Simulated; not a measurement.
# Cd3Bi, r2SCAN with spin-orbit coupling: a self-consistent calculation at fixed positions

Program: an electronic-structure code (development build), plane waves with its own PAW datasets. The cell is a known structure type with other elements put in, at an estimated volume. It was generated, and needn't be a real material.

## Input

Lengths are in Å, energies in eV and positions fractional. Keys for the starting density, mixing and convergence are left out.

```yaml
crystal:
  lattice:
    - [4.80084, 0.0, 0.0]
    - [0.0, 4.80084, 0.0]
    - [0.0, 0.0, 4.80084]
  atoms:
    - { symbol: Cd, position: [0.0, 0.5, 0.5] }
    - { symbol: Cd, position: [0.5, 0.0, 0.5] }
    - { symbol: Cd, position: [0.5, 0.5, 0.0] }
    - { symbol: Bi, position: [0.0, 0.0, 0.0] }
kpoints:
  mp_grid: { grid: [4, 4, 4], shift: [0.0, 0.0, 0.0] }
magnetization:
  noncollinear: true
  spin_orbit: true
scf:
  occupations: { method: fermi_dirac }
hamiltonian:
  pseudopotentials: { kind: paw_fr }
  xc: r2scan
basis:
  ecutwfc: 500
```

## Result

- Free energy: -37157.1693 eV per cell, -9289.2923 eV per atom (its zero depends on the PAW datasets)
- Energy extrapolated to zero smearing: -37157.1388 eV per cell
- Valence electrons: 75
- k-points at the start of the run: 10
- Spin: spinor wavefunctions, with every site's spin moment under 0.01 μB

Electrons near each atom are the smooth valence density's integral over a sphere (radii in Å: Cd 1.40, Bi 1.40). The spheres may overlap, only waves up to 11 Å⁻¹ are summed, and the values aren't ionic charges.

| Atom | Electrons |
|---|---|
| Cd 1 | 18.59 |
| Cd 2 | 18.59 |
| Cd 3 | 18.59 |
| Bi 4 | 12.82 |

Long-wave Fourier components of the smooth valence density, as its integral over the cell times exp(-iG·r), in electrons:

| h k l | d, Å | Re | Im |
|---|---|---|---|
| 0 0 1 | 4.801 | -5.45 | 0.00 |
| 0 1 0 | 4.801 | -5.45 | 0.00 |
| 1 0 0 | 4.801 | -5.45 | 0.00 |
| 0 1 1 | 3.395 | -5.55 | 0.00 |
| 0 1 -1 | 3.395 | -5.55 | 0.00 |
| 1 0 1 | 3.395 | -5.55 | 0.00 |
| 1 0 -1 | 3.395 | -5.55 | 0.00 |
| 1 1 0 | 3.395 | -5.55 | 0.00 |
| 1 -1 0 | 3.395 | -5.55 | 0.00 |
| 1 1 1 | 2.772 | 45.3 | 0.00 |
| 1 1 -1 | 2.772 | 45.3 | 0.00 |
| 1 -1 1 | 2.772 | 45.3 | 0.00 |
| 1 -1 -1 | 2.772 | 45.3 | 0.00 |
| 0 0 2 | 2.400 | 39.7 | 0.00 |

This state isn't known to be the ground state.
